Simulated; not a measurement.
# Se8Ta4, PBE: a self-consistent calculation at fixed positions

Program: an electronic-structure code (development build), plane waves with its own PAW datasets. The cell is strained, with displaced atoms. It was generated, and needn't be a real material.

## Input

Lengths are in Å, energies in eV and positions fractional. Keys for the starting density, mixing and convergence are left out.

```yaml
crystal:
  lattice:
    - [1.754548, 3.039181, -0.000339]
    - [-1.754784, 3.039317, -0.000719]
    - [0.002767, -0.004446, 25.546437]
  atoms:
    - { symbol: Se, position: [0.314732, 0.353673, 0.684422] }
    - { symbol: Se, position: [0.67836, 0.678979, 0.181832] }
    - { symbol: Se, position: [0.222676, 0.388978, 0.820287] }
    - { symbol: Se, position: [0.702388, 0.66347, 0.320313] }
    - { symbol: Se, position: [0.287403, 0.358889, 0.063368] }
    - { symbol: Se, position: [0.652331, 0.684566, 0.562367] }
    - { symbol: Se, position: [0.337564, 0.318815, 0.433738] }
    - { symbol: Se, position: [0.67734, 0.626514, 0.933019] }
    - { symbol: Ta, position: [0.984452, 0.997352, 0.006805] }
    - { symbol: Ta, position: [0.976247, 0.966317, 0.504054] }
    - { symbol: Ta, position: [0.998106, 0.026962, 0.253273] }
    - { symbol: Ta, position: [0.994976, 0.013432, 0.751926] }
kpoints:
  mp_grid: { grid: [6, 6, 1], shift: [0.0, 0.0, 0.0] }
magnetization:
  spin_polarized: false
scf:
  occupations: { method: fermi_dirac }
  lower_state_search: "off"
hamiltonian:
  pseudopotentials: { kind: paw }
  xc: pbe
basis:
  ecutwfc: 420
```

## Result

- Free energy: -83489.9478 eV per cell, -6957.4956 eV per atom (its zero depends on the PAW datasets)
- Energy extrapolated to zero smearing: -83489.8071 eV per cell
- Valence electrons: 180
- k-points at the start of the run: 20
- Spin: not polarised

Electrons near each atom are the smooth valence density's integral over a sphere (radii in Å: Se 1.40, Ta 1.40). The spheres may overlap, only waves up to 11 Å⁻¹ are summed, and the values aren't ionic charges.

| Atom | Electrons |
|---|---|
| Se 1 | 15.08 |
| Se 2 | 15.01 |
| Se 3 | 15.08 |
| Se 4 | 15.09 |
| Se 5 | 15.32 |
| Se 6 | 15.30 |
| Se 7 | 15.00 |
| Se 8 | 14.94 |
| Ta 9 | 11.19 |
| Ta 10 | 11.23 |
| Ta 11 | 11.01 |
| Ta 12 | 11.09 |

Long-wave Fourier components of the smooth valence density, as its integral over the cell times exp(-iG·r), in electrons:

| h k l | d, Å | Re | Im |
|---|---|---|---|
| 0 0 1 | 25.546 | 0.05 | -0.14 |
| 0 0 2 | 12.773 | 2.13 | 1.02 |
| 0 0 3 | 8.515 | -0.45 | -1.36 |
| 0 0 4 | 6.387 | 31.2 | -4.09 |
| 0 0 5 | 5.109 | -1.78 | 0.20 |
| 0 0 6 | 4.258 | 4.22 | -7.48 |
| 0 0 7 | 3.650 | 1.30 | -1.16 |
| 0 0 8 | 3.193 | -60.7 | -6.08 |
| 0 1 0 | 3.039 | -22.9 | 2.78 |
| 1 1 0 | 3.039 | -24.1 | -0.24 |
| 1 0 0 | 3.039 | -3.57 | 0.17 |
| 0 1 -1 | 3.018 | -22.4 | 2.94 |
| 1 1 -1 | 3.018 | 16.7 | -5.14 |
| 0 1 1 | 3.018 | 11.4 | -6.15 |

This state isn't known to be the ground state.
